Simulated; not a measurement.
# Ag8S4, a composed functional: a self-consistent calculation at fixed positions

Program: an electronic-structure code (development build), plane waves with its own PAW datasets. The cell is a slab in vacuum. It was generated, and needn't be a real material.

## Input

Lengths are in Å, energies in eV and positions fractional. Keys for the starting density, mixing and convergence are left out.

```yaml
crystal:
  lattice:
    - [7.887747, 0.0, 0.0]
    - [-2.8511, -9.206887, 0.0]
    - [0.0, 0.0, 22.30510467]
  atoms:
    - { symbol: Ag, position: [0.037603, 0.46565, 0.38107869] }
    - { symbol: Ag, position: [0.242586, 0.282284, 0.5168094] }
    - { symbol: Ag, position: [0.634089, 0.3851, 0.44685327] }
    - { symbol: Ag, position: [0.838553, 0.188448, 0.58551591] }
    - { symbol: S, position: [0.923076, 0.058838, 0.47980327] }
    - { symbol: S, position: [0.148039, 0.880721, 0.61892131] }
    - { symbol: S, position: [0.318849, 0.6663, 0.41666873] }
    - { symbol: S, position: [0.528906, 0.4686, 0.54724989] }
    - { symbol: Ag, position: [0.678742, 0.817434, 0.39581529] }
    - { symbol: Ag, position: [0.889511, 0.62925, 0.54089471] }
    - { symbol: Ag, position: [0.174866, 0.067802, 0.39990443] }
    - { symbol: Ag, position: [0.376056, 0.870313, 0.52665972] }
kpoints:
  mp_grid: { grid: [3, 2, 1], shift: [0.5, 0.0, 0.0] }
magnetization:
  spin_polarized: false
scf:
  occupations: { method: fermi_dirac }
  lower_state_search: "off"
hamiltonian:
  pseudopotentials: { kind: paw }
  xc:
    exchange: { pbe: { weight: 1.0, kappa: 0.65, mu: 0.1985 } }
    correlation: { pbe: { weight: 1.0, beta: 0.0794 } }
efield:
  axis: 3
  dipole_correction: true
basis:
  ecutwfc: 420
```

## Result

- Free energy: -64100.9881 eV per cell, -5341.7490 eV per atom (its zero depends on the PAW datasets)
- Energy extrapolated to zero smearing: -64100.8455 eV per cell
- Valence electrons: 176
- k-points at the start of the run: 4
- Spin: not polarised

Electrons near each atom are the smooth valence density's integral over a sphere (radii in Å: Ag 1.40, S 1.32). The spheres may overlap, only waves up to 11 Å⁻¹ are summed, and the values aren't ionic charges.

| Atom | Electrons |
|---|---|
| Ag 1 | 17.79 |
| Ag 2 | 17.80 |
| Ag 3 | 17.80 |
| Ag 4 | 17.70 |
| S 5 | 4.97 |
| S 6 | 4.88 |
| S 7 | 4.98 |
| S 8 | 5.04 |
| Ag 9 | 17.73 |
| Ag 10 | 17.71 |
| Ag 11 | 17.76 |
| Ag 12 | 17.74 |

Long-wave Fourier components of the smooth valence density, as its integral over the cell times exp(-iG·r), in electrons:

| h k l | d, Å | Re | Im |
|---|---|---|---|
| 0 0 1 | 22.305 | -155 | -19.8 |
| 0 0 2 | 11.153 | 99.8 | 27.3 |
| 0 1 0 | 9.207 | -3.25 | -9.12 |
| 0 1 1 | 8.510 | 7.48 | 15.4 |
| 0 1 -1 | 8.510 | -0.17 | 3.06 |
| 1 0 0 | 7.535 | 17.2 | -0.52 |
| 0 0 3 | 7.435 | -35.5 | -16.9 |
| 1 0 1 | 7.138 | -15.4 | 0.25 |
| 1 0 -1 | 7.138 | -7.33 | 1.30 |
| 0 1 2 | 7.100 | -10.3 | -17.3 |
| 0 1 -2 | 7.100 | 0.62 | -0.82 |
| 1 -1 0 | 6.920 | 2.19 | -4.62 |
| 1 -1 1 | 6.609 | 1.46 | -1.65 |
| 1 -1 -1 | 6.609 | -8.07 | 15.4 |

This state isn't known to be the ground state.
